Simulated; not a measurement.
# Be2Li2P2, PBE: a self-consistent calculation at fixed positions

Program: an electronic-structure code (development build), plane waves with its own PAW datasets. The cell is strained, with displaced atoms. It was generated, and needn't be a real material.

## Input

Lengths are in Å, energies in eV and positions fractional. Keys for the starting density, mixing and convergence are left out.

```yaml
crystal:
  lattice:
    - [3.526043, -0.032672, -0.143173]
    - [-0.032672, 3.496028, 0.003363]
    - [-0.238767, 0.005608, 5.765985]
  atoms:
    - { symbol: Be, position: [0.011065, 0.992569, 0.014416] }
    - { symbol: Be, position: [0.495079, 0.475859, 0.983667] }
    - { symbol: Li, position: [0.458925, 0.010168, 0.654805] }
    - { symbol: Li, position: [0.986386, 0.497252, 0.336042] }
    - { symbol: P, position: [0.493561, 0.010752, 0.235533] }
    - { symbol: P, position: [0.01041, 0.499872, 0.772169] }
kpoints:
  mp_grid: { grid: [5, 5, 3], shift: [0.0, 0.5, 0.0] }
magnetization:
  spin_polarized: false
scf:
  occupations: { method: fermi_dirac, width: 0.0787 }
  lower_state_search: "off"
hamiltonian:
  pseudopotentials: { kind: paw }
  xc: pbe
basis:
  ecutwfc: 420
```

## Result

- Free energy: -2109.3401 eV per cell, -351.5567 eV per atom (its zero depends on the PAW datasets)
- Energy extrapolated to zero smearing: -2109.3401 eV per cell
- Valence electrons: 20
- k-points at the start of the run: 38
- Spin: not polarised

Electrons near each atom are the smooth valence density's integral over a sphere (radii in Å: Be 1.31, Li 1.40, P 1.39). The spheres may overlap, only waves up to 11 Å⁻¹ are summed, and the values aren't ionic charges.

| Atom | Electrons |
|---|---|
| Be 1 | 2.41 |
| Be 2 | 2.43 |
| Li 3 | 3.02 |
| Li 4 | 3.03 |
| P 5 | 4.85 |
| P 6 | 4.88 |

Long-wave Fourier components of the smooth valence density, as the integral over the cell of the density times exp(-iG·r), in electrons:

| h k l | d, Å | Re | Im |
|---|---|---|---|
| 0 0 1 | 5.752 | 1.03 | -0.09 |
| 1 0 0 | 3.517 | 0.06 | -0.70 |
| 0 1 0 | 3.496 | -0.01 | -0.44 |
| 1 0 -1 | 3.116 | -0.45 | -0.71 |
| 0 1 1 | 2.988 | -0.21 | -0.65 |
| 0 1 -1 | 2.986 | -0.13 | 0.65 |
| 1 0 1 | 2.897 | 0.72 | 0.32 |
| 0 0 2 | 2.876 | -3.77 | 0.08 |
| 1 -1 0 | 2.502 | -4.86 | -0.80 |
| 1 1 0 | 2.457 | -4.76 | -0.33 |
| 1 -1 -1 | 2.346 | 1.87 | 0.15 |
| 1 0 -2 | 2.321 | 0.33 | -3.06 |
| 1 1 -1 | 2.307 | 1.93 | 0.24 |
| 1 -1 1 | 2.247 | 2.04 | 0.40 |

This state isn't known to be the ground state.
